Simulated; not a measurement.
# W8H, r2SCAN: a self-consistent calculation at fixed positions

Program: an electronic-structure code (development build), plane waves with its own PAW datasets. The cell is a crystal's, with a point defect. It was generated, and needn't be a real material.

## Input

Lengths are in Å, energies in eV and positions fractional. Keys for the starting density, mixing and convergence are left out.

```yaml
crystal:
  lattice:
    - [-1.570548, 1.624992, 4.771235]
    - [3.281969, -0.035015, 3.239452]
    - [-0.042745, 6.539076, -0.027284]
  atoms:
    - { symbol: W, position: [0.007232, 0.993221, 0.9943] }
    - { symbol: W, position: [0.994638, 0.009241, 0.499286] }
    - { symbol: W, position: [0.004483, 0.501198, 0.261646] }
    - { symbol: W, position: [0.500771, 0.245363, 0.385501] }
    - { symbol: W, position: [0.998708, 0.498032, 0.745504] }
    - { symbol: W, position: [0.485271, 0.769621, 0.127189] }
    - { symbol: W, position: [0.504246, 0.250797, 0.877228] }
    - { symbol: W, position: [0.49847, 0.758186, 0.629829] }
    - { symbol: H, position: [0.620354, 0.318931, 0.092383] }
kpoints:
  mp_grid: { grid: [4, 5, 3], shift: [0.5, 0.0, 0.0] }
magnetization:
  spin_polarized: false
scf:
  occupations: { method: fermi_dirac }
  lower_state_search: "off"
hamiltonian:
  pseudopotentials: { kind: paw }
  xc: r2scan
basis:
  ecutwfc: 500
```

## Result

- Free energy: -83192.9942 eV per cell, -9243.6660 eV per atom (its zero depends on the PAW datasets)
- Energy extrapolated to zero smearing: -83192.9149 eV per cell
- Valence electrons: 113
- k-points at the start of the run: 30
- Spin: not polarised

Electrons near each atom are the smooth valence density's integral over a sphere (radii in Å: W 1.40, H 0.66). The spheres may overlap, only waves up to 11 Å⁻¹ are summed, and the values aren't ionic charges.

| Atom | Electrons |
|---|---|
| W 1 | 12.57 |
| W 2 | 12.55 |
| W 3 | 12.47 |
| W 4 | 12.58 |
| W 5 | 12.50 |
| W 6 | 12.55 |
| W 7 | 12.61 |
| W 8 | 12.53 |
| H 9 | 0.84 |

Long-wave Fourier components of the smooth valence density, as its integral over the cell times exp(-iG·r), in electrons:

| h k l | d, Å | Re | Im |
|---|---|---|---|
| 0 0 1 | 6.139 | -0.77 | 0.52 |
| 1 0 0 | 4.496 | -0.53 | -0.54 |
| 1 0 1 | 4.426 | -2.09 | -0.69 |
| 0 1 0 | 4.125 | 1.63 | -0.95 |
| 1 1 0 | 4.081 | 0.05 | 0.17 |
| 0 1 -1 | 3.723 | 0.90 | 1.03 |
| 1 1 1 | 3.657 | 2.30 | 0.14 |
| 1 1 -1 | 3.188 | 1.34 | -0.15 |
| 0 1 1 | 3.187 | 0.80 | 0.44 |
| 1 0 -1 | 3.147 | -0.37 | -0.68 |
| 1 0 2 | 3.076 | -1.24 | 1.99 |
| 0 0 2 | 3.069 | 0.90 | 0.71 |
| 0 1 -2 | 2.686 | 0.38 | -1.11 |
| 1 1 2 | 2.648 | 0.32 | 1.37 |

This state isn't known to be the ground state.
